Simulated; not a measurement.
# OC2NH3, PBE: a self-consistent calculation at fixed positions

Program: an electronic-structure code (development build), plane waves with its own PAW datasets. The system is an isolated atom, molecule or cluster in a periodic box.

## Input

Lengths are in Å, energies in eV and positions fractional. Keys for the starting density, mixing and convergence are left out.

```yaml
crystal:
  lattice:
    - [11.605451, 0.0, 0.0]
    - [0.0, 10.11357, 0.0]
    - [0.0, 0.0, 9.101574]
  atoms:
    - { symbol: O, position: [0.333711761, 0.372750256, 0.540187254], spin: 0.25 }
    - { symbol: C, position: [0.432219391, 0.404699541, 0.568386401], spin: 0.25 }
    - { symbol: "N", position: [0.536836254, 0.435038416, 0.592496818], spin: 0.25 }
    - { symbol: C, position: [0.592780704, 0.543408741, 0.515035657], spin: 0.25 }
    - { symbol: H, position: [0.618533162, 0.514735218, 0.407503182], spin: 0.0 }
    - { symbol: H, position: [0.666288239, 0.579554901, 0.572027492], spin: 0.0 }
    - { symbol: H, position: [0.532831851, 0.627249744, 0.504522985], spin: 0.0 }
kpoints:
  mp_grid: { grid: [1, 1, 1], shift: [0.0, 0.0, 0.0] }
magnetization:
  spin_polarized: true
scf:
  occupations: { method: gaussian, width: 0.0179 }
hamiltonian:
  pseudopotentials: { kind: paw }
  xc: pbe
basis:
  ecutwfc: 420
total_charge: 1
```

## Result

- Free energy: -1491.8883 eV per cell, -213.1269 eV per atom (its zero depends on the PAW datasets)
- Energy extrapolated to zero smearing: -1491.8883 eV per cell
- Valence electrons: 21
- k-points at the start of the run: 1
- Spin: collinear
- Total spin moment of the cell: about 1.0 μB

Electrons near each atom are the smooth valence density's integral over a sphere (radii in Å: O 0.95, C 1.06, N 1.02, H 0.66). The spheres may overlap, only waves up to 11 Å⁻¹ are summed, and the values aren't ionic charges. The spin moments are the program's own, from other spheres that don't overlap.

| Atom | Electrons | Spin moment, μB |
|---|---|---|
| O 1 | 5.75 | 0.17 |
| C 2 | 5.12 | -0.02 |
| N 3 | 5.25 | 0.24 |
| C 4 | 4.70 | 0.01 |
| H 5 | 0.85 | 0.04 |
| H 6 | 0.89 | 0.00 |
| H 7 | 0.83 | 0.03 |

Long-wave Fourier components of the smooth valence density, as its integral over the cell times exp(-iG·r), in electrons:

| h k l | d, Å | Re | Im |
|---|---|---|---|
| 1 0 0 | 11.605 | -15.8 | -1.77 |
| 0 1 0 | 10.114 | -17.0 | -5.85 |
| 0 0 1 | 9.102 | -18.5 | 5.72 |
| 1 1 0 | 7.625 | 8.13 | 4.16 |
| 1 -1 0 | 7.625 | 17.9 | -3.51 |
| 1 0 1 | 7.162 | 14.7 | -2.75 |
| 1 0 -1 | 7.162 | 12.8 | 6.34 |
| 0 1 1 | 6.765 | 17.5 | 0.48 |
| 0 1 -1 | 6.765 | 12.4 | 9.63 |
| 1 1 1 | 5.845 | -9.31 | -0.99 |
| 1 1 -1 | 5.845 | -4.28 | -6.30 |
| 1 -1 1 | 5.845 | -14.5 | 7.55 |
| 1 -1 -1 | 5.845 | -17.3 | -2.03 |
| 2 0 0 | 5.803 | 5.01 | 0.07 |

This state isn't known to be the ground state.
